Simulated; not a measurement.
# TbBPd3, r2SCAN: a self-consistent calculation at fixed positions

Program: an electronic-structure code (development build), plane waves with its own PAW datasets. The cell is strained, with displaced atoms. It was generated, and needn't be a real material.

## Input

Lengths are in Å, energies in eV and positions fractional. Keys for the starting density, mixing and convergence are left out.

```yaml
crystal:
  lattice:
    - [4.165608, -0.005961, 0.025372]
    - [-0.005961, 4.080335, -0.05932]
    - [0.025372, -0.05932, 3.962827]
  atoms:
    - { symbol: Tb, position: [0.007788, 0.991149, 0.004059] }
    - { symbol: B, position: [0.497902, 0.495077, 0.494394] }
    - { symbol: Pd, position: [0.994371, 0.495912, 0.50739] }
    - { symbol: Pd, position: [0.499381, 0.000984, 0.497734] }
    - { symbol: Pd, position: [0.505885, 0.498278, 0.992042] }
kpoints:
  mp_grid: { grid: [4, 5, 5], shift: [0.0, 0.5, 0.5] }
magnetization:
  spin_polarized: false
scf:
  occupations: { method: fermi_dirac }
  lower_state_search: standard
hamiltonian:
  pseudopotentials: { kind: paw }
  xc: r2scan
basis:
  ecutwfc: 500
```

## Result

- Free energy: -31066.9122 eV per cell, -6213.3824 eV per atom (its zero depends on the PAW datasets)
- Energy extrapolated to zero smearing: -31066.8214 eV per cell
- Valence electrons: 76
- k-points at the start of the run: 51
- Spin: not polarised

Electrons near each atom are the smooth valence density's integral over a sphere (radii in Å: Tb 1.40, B 1.15, Pd 1.40). The spheres may overlap, only waves up to 11 Å⁻¹ are summed, and the values aren't ionic charges.

| Atom | Electrons |
|---|---|
| Tb 1 | 17.04 |
| B 2 | 3.68 |
| Pd 3 | 17.81 |
| Pd 4 | 17.85 |
| Pd 5 | 17.92 |

Long-wave Fourier components of the smooth valence density, as its integral over the cell times exp(-iG·r), in electrons:

| h k l | d, Å | Re | Im |
|---|---|---|---|
| 1 0 0 | 4.165 | -1.97 | 0.25 |
| 0 1 0 | 4.079 | -1.96 | 0.12 |
| 0 0 1 | 3.961 | -1.92 | 0.72 |
| 1 -1 0 | 2.918 | 1.15 | -1.99 |
| 1 1 0 | 2.910 | 1.23 | -0.83 |
| 1 0 1 | 2.889 | 1.19 | -0.59 |
| 0 1 -1 | 2.885 | 1.19 | 2.40 |
| 1 0 -1 | 2.853 | 1.28 | -0.35 |
| 0 1 1 | 2.801 | 1.19 | -0.57 |
| 1 -1 1 | 2.384 | 36.4 | -1.32 |
| 1 1 -1 | 2.359 | 36.0 | 0.43 |
| 1 1 1 | 2.332 | 35.6 | 0.22 |
| 1 -1 -1 | 2.317 | 35.3 | -1.08 |
| 2 0 0 | 2.083 | 32.1 | -0.73 |

This state isn't known to be the ground state.
